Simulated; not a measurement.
# GeSrP2O8, r2SCAN: a self-consistent calculation at fixed positions

Program: an electronic-structure code (development build), plane waves with its own PAW datasets. The cell is strained, with displaced atoms. It was generated, and needn't be a real material.

## Input

Lengths are in Å, energies in eV and positions fractional. Keys for the starting density, mixing and convergence are left out.

```yaml
crystal:
  lattice:
    - [4.079934, 2.544388, 0.018318]
    - [4.115474, -2.599527, 0.021064]
    - [0.506239, 0.000318, -7.525023]
  atoms:
    - { symbol: Ge, position: [0.991759, 0.006143, 0.000457] }
    - { symbol: Sr, position: [0.998533, 0.001591, 0.504637] }
    - { symbol: P, position: [0.365418, 0.36899, 0.790609] }
    - { symbol: P, position: [0.631766, 0.63629, 0.206752] }
    - { symbol: O, position: [0.225185, 0.242812, 0.946796] }
    - { symbol: O, position: [0.766043, 0.763134, 0.05082] }
    - { symbol: O, position: [0.309784, 0.319235, 0.602131] }
    - { symbol: O, position: [0.690332, 0.691689, 0.393765] }
    - { symbol: O, position: [0.723694, 0.239852, 0.812396] }
    - { symbol: O, position: [0.75882, 0.278339, 0.183996] }
    - { symbol: O, position: [0.265664, 0.77967, 0.175324] }
    - { symbol: O, position: [0.229632, 0.734694, 0.812249] }
kpoints:
  mp_grid: { grid: [4, 4, 3], shift: [0.0, 0.5, 0.0] }
magnetization:
  spin_polarized: false
scf:
  occupations: { method: fermi_dirac }
  lower_state_search: "off"
hamiltonian:
  pseudopotentials: { kind: paw }
  xc: r2scan
basis:
  ecutwfc: 500
```

## Result

- Free energy: -13934.2414 eV per cell, -1161.1868 eV per atom (its zero depends on the PAW datasets)
- Energy extrapolated to zero smearing: -13934.2414 eV per cell
- Valence electrons: 82
- k-points at the start of the run: 24
- Spin: not polarised

Electrons near each atom are the smooth valence density's integral over a sphere (radii in Å: Ge 1.40, Sr 1.40, P 1.39, O 0.95). The spheres may overlap, only waves up to 11 Å⁻¹ are summed, and the values aren't ionic charges.

| Atom | Electrons |
|---|---|
| Ge 1 | 13.97 |
| Sr 2 | 7.91 |
| P 3 | 9.24 |
| P 4 | 9.24 |
| O 5 | 5.93 |
| O 6 | 5.95 |
| O 7 | 5.91 |
| O 8 | 5.90 |
| O 9 | 5.94 |
| O 10 | 5.92 |
| O 11 | 5.92 |
| O 12 | 5.89 |

Long-wave Fourier components of the smooth valence density, as the integral over the cell of the density times exp(-iG·r), in electrons:

| h k l | d, Å | Re | Im |
|---|---|---|---|
| 0 0 1 | 7.527 | 17.6 | 0.44 |
| 0 1 0 | 4.381 | 10.3 | -0.31 |
| 1 0 0 | 4.327 | 10.9 | 0.59 |
| 1 1 0 | 4.090 | 18.8 | -0.01 |
| 0 1 1 | 3.841 | 19.9 | -0.39 |
| 1 0 1 | 3.808 | 20.3 | 0.69 |
| 0 0 2 | 3.764 | 9.45 | -0.95 |
| 0 1 -1 | 3.734 | -4.30 | 0.23 |
| 1 0 -1 | 3.698 | -4.31 | 0.08 |
| 1 1 1 | 3.691 | -3.41 | 0.13 |
| 1 1 -1 | 3.503 | 20.3 | -1.06 |
| 0 1 2 | 2.902 | 13.6 | -0.47 |
| 1 0 2 | 2.889 | 13.3 | 0.01 |
| 1 1 2 | 2.860 | -3.56 | -0.88 |

This state isn't known to be the ground state.
